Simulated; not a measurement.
# Al2LaMn2, PBE: a self-consistent calculation at fixed positions

Program: an electronic-structure code (development build), plane waves with its own PAW datasets. The cell is a known structure type with other elements put in, then strained and with its atoms displaced. It was generated, and needn't be a real material.

## Input

Lengths are in Å, energies in eV and positions fractional. Keys for the starting density, mixing and convergence are left out.

```yaml
crystal:
  lattice:
    - [0.001723, 4.128074, 0.000822]
    - [4.166255, 0.001723, 0.00031]
    - [2.083592, 2.063844, -5.363322]
  atoms:
    - { symbol: Al, position: [0.761474, 0.280941, 0.487619] }
    - { symbol: Al, position: [0.263738, 0.697191, 0.502686] }
    - { symbol: La, position: [0.97897, 0.961745, 0.011407] }
    - { symbol: Mn, position: [0.420476, 0.394322, 0.232036] }
    - { symbol: Mn, position: [0.61931, 0.607666, 0.715954] }
kpoints:
  mp_grid: { grid: [5, 5, 4], shift: [0.0, 0.0, 0.5] }
magnetization:
  spin_polarized: false
scf:
  occupations: { method: fermi_dirac }
  lower_state_search: "off"
hamiltonian:
  pseudopotentials: { kind: paw }
  xc: pbe
basis:
  ecutwfc: 420
```

## Result

- Free energy: -15121.0721 eV per cell, -3024.2144 eV per atom (its zero depends on the PAW datasets)
- Energy extrapolated to zero smearing: -15120.9366 eV per cell
- Valence electrons: 47
- k-points at the start of the run: 50
- Spin: not polarised

Electrons near each atom are the smooth valence density's integral over a sphere (radii in Å: Al 1.40, La 1.40, Mn 1.40). The spheres may overlap, only waves up to 11 Å⁻¹ are summed, and the values aren't ionic charges.

| Atom | Electrons |
|---|---|
| Al 1 | 2.55 |
| Al 2 | 2.55 |
| La 3 | 8.25 |
| Mn 4 | 14.62 |
| Mn 5 | 14.73 |

Long-wave Fourier components of the smooth valence density, as its integral over the cell times exp(-iG·r), in electrons:

| h k l | d, Å | Re | Im |
|---|---|---|---|
| 0 0 1 | 5.364 | 2.68 | -0.88 |
| 0 1 0 | 3.884 | -13.8 | 1.49 |
| 0 1 1 | 3.884 | -7.42 | -1.16 |
| 1 0 0 | 3.853 | -13.5 | 3.21 |
| 1 0 1 | 3.852 | -7.03 | -0.18 |
| 1 1 1 | 2.934 | 22.1 | 1.74 |
| 1 -1 0 | 2.931 | 23.3 | -2.70 |
| 0 1 -1 | 2.714 | 16.1 | -1.18 |
| 0 1 2 | 2.713 | 18.8 | 5.52 |
| 1 0 -1 | 2.703 | 14.9 | -2.82 |
| 1 0 2 | 2.702 | 19.7 | 3.36 |
| 0 0 2 | 2.682 | -14.5 | -6.66 |
| 1 1 0 | 2.574 | 8.26 | 0.36 |
| 1 1 2 | 2.573 | -3.62 | -0.69 |

This state isn't known to be the ground state.
